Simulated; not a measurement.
# PdSnNd, a composed functional: a self-consistent calculation at fixed positions

Program: an electronic-structure code (development build), plane waves with its own PAW datasets. The cell is a known structure type with other elements put in, at an estimated volume. It was generated, and needn't be a real material.

## Input

Lengths are in Å, energies in eV and positions fractional. Keys for the starting density, mixing and convergence are left out.

```yaml
crystal:
  lattice:
    - [0.0, 3.267016, 3.267016]
    - [3.267016, 0.0, 3.267016]
    - [3.267016, 3.267016, 0.0]
  atoms:
    - { symbol: Pd, position: [0.5, 0.5, 0.5] }
    - { symbol: Sn, position: [0.0, 0.0, 0.0] }
    - { symbol: Nd, position: [0.25, 0.25, 0.25] }
kpoints:
  mp_grid: { grid: [3, 3, 3], shift: [0, 0, 0] }
magnetization:
  spin_polarized: false
scf:
  occupations: { method: gaussian, width: 0.0769 }
hamiltonian:
  pseudopotentials: { kind: paw }
  xc: { preset: r2scan0, exx: 0.235 }
basis:
  ecutwfc: 500
```

## Result

The hybrid ran on the mesh above. Its free energy and density were then corrected to a 5×5×5 mesh, by adding the change that an r2SCAN run showed between the two meshes.

- Free energy: -20362.2056 eV per cell, -6787.4019 eV per atom (its zero depends on the PAW datasets)
- Valence electrons: 46
- Spin: not polarised

Electrons near each atom are the smooth valence density's integral over a sphere (radii in Å: Pd 1.40, Sn 1.40, Nd 1.40). The spheres may overlap, only waves up to 11 Å⁻¹ are summed, and the values aren't ionic charges.

| Atom | Electrons |
|---|---|
| Pd 1 | 17.41 |
| Sn 2 | 12.48 |
| Nd 3 | 11.79 |

Long-wave Fourier components of the smooth valence density, as the integral over the cell of the density times exp(-iG·r), in electrons:

| h k l | d, Å | Re | Im |
|---|---|---|---|
| 0 0 1 | 3.772 | -3.89 | -8.27 |
| 0 1 0 | 3.772 | -3.90 | -8.26 |
| 1 0 0 | 3.772 | -3.89 | -8.26 |
| 1 1 1 | 3.772 | -3.91 | 8.28 |
| 0 1 1 | 3.267 | 14.0 | 0.00 |
| 1 0 1 | 3.267 | 14.0 | -0.02 |
| 1 1 0 | 3.267 | 14.0 | 0.00 |
| 0 1 -1 | 2.310 | 19.6 | -0.02 |
| 1 0 -1 | 2.310 | 19.5 | 0.00 |
| 1 1 2 | 2.310 | 19.6 | 0.03 |
| 1 2 1 | 2.310 | 19.6 | 0.02 |
| 1 -1 0 | 2.310 | 19.6 | 0.02 |
| 2 1 1 | 2.310 | 19.6 | 0.03 |
| 0 1 2 | 1.970 | -2.18 | 2.90 |

A later search on this cell and these settings reached a lower state, so the state above isn't the ground state. Spin polarisation was switched off, and a magnetic state may lie much lower.
